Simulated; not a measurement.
# Pb2O6Rb4, PBE: a self-consistent calculation at fixed positions

Program: an electronic-structure code (development build), plane waves with its own PAW datasets. The cell is a slab in vacuum. It was generated, and needn't be a real material.

## Input

Lengths are in Å, energies in eV and positions fractional. Keys for the starting density, mixing and convergence are left out.

```yaml
crystal:
  lattice:
    - [6.40713, 0.0, 0.0]
    - [0.098485, -5.979121, 0.0]
    - [0.0, 0.0, 18.159723]
  atoms:
    - { symbol: Pb, position: [0.32243, 0.813421, 0.250755] }
    - { symbol: Pb, position: [0.190149, 0.322012, 0.311667] }
    - { symbol: O, position: [0.422081, 0.079895, 0.32082] }
    - { symbol: O, position: [0.098611, 0.564727, 0.240244] }
    - { symbol: O, position: [0.093454, 0.056489, 0.239153] }
    - { symbol: O, position: [0.414477, 0.575529, 0.318947] }
    - { symbol: O, position: [0.520895, 0.853264, 0.151448] }
    - { symbol: O, position: [0.681896, 0.336913, 0.077573] }
    - { symbol: Rb, position: [0.497509, 0.757207, 0.008554] }
    - { symbol: Rb, position: [0.714093, 0.299245, 0.217821] }
    - { symbol: Rb, position: [0.919383, 0.778593, 0.121229] }
    - { symbol: Rb, position: [0.292476, 0.278896, 0.109235] }
kpoints:
  mp_grid: { grid: [3, 3, 1], shift: [0.0, 0.5, 0.0] }
magnetization:
  spin_polarized: false
scf:
  occupations: { method: fermi_dirac }
  lower_state_search: "off"
hamiltonian:
  pseudopotentials: { kind: paw }
  xc: pbe
basis:
  ecutwfc: 420
```

## Result

- Free energy: -40279.7665 eV per cell, -3356.6472 eV per atom (its zero depends on the PAW datasets)
- Energy extrapolated to zero smearing: -40279.6621 eV per cell
- Valence electrons: 100
- k-points at the start of the run: 5
- Spin: not polarised

Electrons near each atom are the smooth valence density's integral over a sphere (radii in Å: Pb 1.40, O 0.95, Rb 1.40). The spheres may overlap, only waves up to 11 Å⁻¹ are summed, and the values aren't ionic charges.

| Atom | Electrons |
|---|---|
| Pb 1 | 12.45 |
| Pb 2 | 12.32 |
| O 3 | 5.59 |
| O 4 | 5.69 |
| O 5 | 5.65 |
| O 6 | 5.66 |
| O 7 | 5.51 |
| O 8 | 5.42 |
| Rb 9 | 7.46 |
| Rb 10 | 7.51 |
| Rb 11 | 7.49 |
| Rb 12 | 7.50 |

Long-wave Fourier components of the smooth valence density, as its integral over the cell times exp(-iG·r), in electrons:

| h k l | d, Å | Re | Im |
|---|---|---|---|
| 0 0 1 | 18.160 | 22.6 | -77.7 |
| 0 0 2 | 9.080 | -37.3 | -14.1 |
| 1 0 0 | 6.406 | -14.3 | -23.7 |
| 0 0 3 | 6.053 | 9.55 | 15.5 |
| 1 0 1 | 6.041 | -30.2 | 15.4 |
| 1 0 -1 | 6.041 | 17.3 | 4.39 |
| 0 1 0 | 5.979 | -1.92 | 0.13 |
| 0 1 1 | 5.679 | -2.19 | 7.75 |
| 0 1 -1 | 5.679 | 4.01 | 6.37 |
| 1 0 2 | 5.234 | 9.06 | 20.9 |
| 1 0 -2 | 5.234 | -21.1 | 24.0 |
| 0 1 2 | 4.994 | 3.62 | 0.36 |
| 0 1 -2 | 4.994 | -6.97 | 6.94 |
| 0 0 4 | 4.540 | 10.8 | -19.8 |

This state isn't known to be the ground state.
